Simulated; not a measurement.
# PdSe2O8Na2S, r2SCAN: a self-consistent calculation at fixed positions

Program: an electronic-structure code (development build), plane waves with its own PAW datasets. The cell is a crystal's, with a point defect. It was generated, and needn't be a real material.

## Input

Lengths are in Å, energies in eV and positions fractional. Keys for the starting density, mixing and convergence are left out.

```yaml
crystal:
  lattice:
    - [5.247657, 0.034628, 0.049546]
    - [2.13346, 6.147353, -0.009792]
    - [0.596551, 2.059336, 7.314137]
  atoms:
    - { symbol: Pd, position: [0.495684, 0.017433, 0.488674] }
    - { symbol: Se, position: [0.122899, 0.685093, 0.709043] }
    - { symbol: Se, position: [0.881826, 0.317863, 0.293475] }
    - { symbol: O, position: [0.222101, 0.784723, 0.500361] }
    - { symbol: O, position: [0.721605, 0.231429, 0.491878] }
    - { symbol: O, position: [0.096498, 0.846792, 0.864015] }
    - { symbol: O, position: [0.893138, 0.161496, 0.1401] }
    - { symbol: O, position: [0.282452, 0.424005, 0.810982] }
    - { symbol: O, position: [0.721808, 0.587063, 0.202255] }
    - { symbol: O, position: [0.198744, 0.281496, 0.348376] }
    - { symbol: O, position: [0.764207, 0.703855, 0.641807] }
    - { symbol: Na, position: [0.797052, 0.26355, 0.823892] }
    - { symbol: Na, position: [0.200581, 0.729191, 0.190295] }
    - { symbol: S, position: [0.357927, 0.153606, 0.131363] }
kpoints:
  mp_grid: { grid: [4, 3, 3], shift: [0.5, 0.0, 0.5] }
magnetization:
  spin_polarized: false
scf:
  occupations: { method: fermi_dirac }
  lower_state_search: "off"
hamiltonian:
  pseudopotentials: { kind: paw }
  xc: r2scan
total_charge: -1
basis:
  ecutwfc: 500
```

## Result

- Free energy: -26355.5561 eV per cell, -1882.5397 eV per atom (its zero depends on the PAW datasets)
- Energy extrapolated to zero smearing: -26355.4462 eV per cell
- Valence electrons: 123
- k-points at the start of the run: 18
- Spin: not polarised

Electrons near each atom are the smooth valence density's integral over a sphere (radii in Å: Pd 1.40, Se 1.40, O 0.95, Na 1.40, S 1.32). The spheres may overlap, only waves up to 11 Å⁻¹ are summed, and the values aren't ionic charges.

| Atom | Electrons |
|---|---|
| Pd 1 | 17.30 |
| Se 2 | 17.27 |
| Se 3 | 17.69 |
| O 4 | 5.78 |
| O 5 | 5.74 |
| O 6 | 5.66 |
| O 7 | 5.67 |
| O 8 | 5.80 |
| O 9 | 5.77 |
| O 10 | 5.84 |
| O 11 | 5.56 |
| Na 12 | 8.19 |
| Na 13 | 8.18 |
| S 14 | 5.19 |

Long-wave Fourier components of the smooth valence density, as its integral over the cell times exp(-iG·r), in electrons:

| h k l | d, Å | Re | Im |
|---|---|---|---|
| 0 0 1 | 7.318 | -20.9 | -5.96 |
| 0 1 0 | 5.912 | 1.12 | -5.48 |
| 0 1 1 | 5.346 | -34.1 | -4.47 |
| 1 0 0 | 4.946 | 14.7 | -3.43 |
| 1 1 0 | 4.595 | 10.3 | 1.55 |
| 1 1 1 | 4.303 | -12.7 | 4.22 |
| 1 0 -1 | 4.107 | 4.92 | -3.48 |
| 0 1 -1 | 4.097 | 10.8 | 1.09 |
| 1 0 1 | 4.089 | 20.9 | -0.31 |
| 0 0 2 | 3.659 | -18.8 | 0.50 |
| 1 1 -1 | 3.579 | 41.8 | -4.67 |
| 0 1 2 | 3.564 | 52.5 | -2.17 |
| 1 -1 0 | 3.304 | -40.5 | -5.78 |
| 1 -1 -1 | 3.199 | 10.8 | 0.80 |

This state isn't known to be the ground state.
